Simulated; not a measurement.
# LiRhF6, PBEsol with spin-orbit coupling: a self-consistent calculation at fixed positions

Program: an electronic-structure code (development build), plane waves with its own PAW datasets. The cell is strained, with displaced atoms. It was generated, and needn't be a real material.

## Input

Lengths are in Å, energies in eV and positions fractional. Keys for the starting density, mixing and convergence are left out.

```yaml
crystal:
  lattice:
    - [2.539895, 4.236751, -0.018577]
    - [-2.506327, 4.217371, -0.074313]
    - [0.038988, -2.866323, 4.593061]
  atoms:
    - { symbol: Li, position: [0.49662, 0.495222, 0.493231] }
    - { symbol: Rh, position: [0.025921, 0.994768, 0.997186], spin: 1, spin_axis: [0.0072, -0.52941, 0.84834] }
    - { symbol: F, position: [0.245975, 0.91121, 0.800026] }
    - { symbol: F, position: [0.63176, 0.22624, 0.746639] }
    - { symbol: F, position: [0.869593, 0.643757, 0.775419] }
    - { symbol: F, position: [0.731476, 0.105461, 0.224243] }
    - { symbol: F, position: [0.351965, 0.719104, 0.217756] }
    - { symbol: F, position: [0.116858, 0.333148, 0.224523] }
kpoints:
  mp_grid: { grid: [4, 5, 4], shift: [0.5, 0.5, 0.5] }
magnetization:
  noncollinear: true
  spin_orbit: true
scf:
  occupations: { method: gaussian, width: 0.0383 }
hamiltonian:
  pseudopotentials: { kind: paw_fr }
  xc: pbesol
basis:
  ecutwfc: 420
```

## Result

- Free energy: -11342.0931 eV per cell, -1417.7616 eV per atom (its zero depends on the PAW datasets)
- Energy extrapolated to zero smearing: -11342.0917 eV per cell
- Valence electrons: 62
- k-points at the start of the run: 80
- Spin: spinor wavefunctions
- Total spin moment of the cell: about (1.6, -0.3, 1.1) μB

Electrons near each atom are the smooth valence density's integral over a sphere (radii in Å: Li 1.40, Rh 1.40, F 0.96). The spheres may overlap, only waves up to 11 Å⁻¹ are summed, and the values aren't ionic charges. The spin moments are the program's own, under a smooth weight round each atom that overlaps its neighbours', so an atom can show some of a neighbour's spin and they needn't add up to the total.

| Atom | Electrons | Spin moment (x, y, z), μB |
|---|---|---|
| Li 1 | 3.42 | 0.02, 0.00, 0.01 |
| Rh 2 | 18.36 | 0.87, -0.16, 0.61 |
| F 3 | 6.87 | 0.28, -0.05, 0.19 |
| F 4 | 6.64 | 0.10, -0.02, 0.07 |
| F 5 | 6.70 | 0.19, -0.03, 0.13 |
| F 6 | 6.64 | 0.10, -0.02, 0.07 |
| F 7 | 6.68 | 0.13, -0.02, 0.09 |
| F 8 | 6.86 | 0.28, -0.05, 0.20 |

Long-wave Fourier components of the smooth valence density, as the integral over the cell of the density times exp(-iG·r), in electrons:

| h k l | d, Å | Re | Im |
|---|---|---|---|
| 0 0 1 | 4.561 | 17.1 | 0.00 |
| 1 0 0 | 4.153 | 10.6 | -1.94 |
| 0 1 0 | 4.082 | 13.4 | -0.77 |
| 1 1 -1 | 4.063 | 10.7 | -1.51 |
| 0 1 -1 | 3.701 | 19.4 | 0.40 |
| 1 0 -1 | 3.656 | 20.0 | -4.01 |
| 1 1 0 | 3.561 | 17.3 | -0.48 |
| 1 0 1 | 2.699 | 6.60 | -2.93 |
| 1 1 -2 | 2.687 | 5.65 | -2.01 |
| 0 1 1 | 2.642 | 7.79 | 3.16 |
| 1 -1 0 | 2.523 | -1.08 | -1.64 |
| 2 1 -1 | 2.469 | -1.79 | -4.55 |
| 1 2 -1 | 2.451 | -5.98 | -4.46 |
| 0 1 -2 | 2.343 | 8.07 | 0.24 |

This state isn't known to be the ground state.
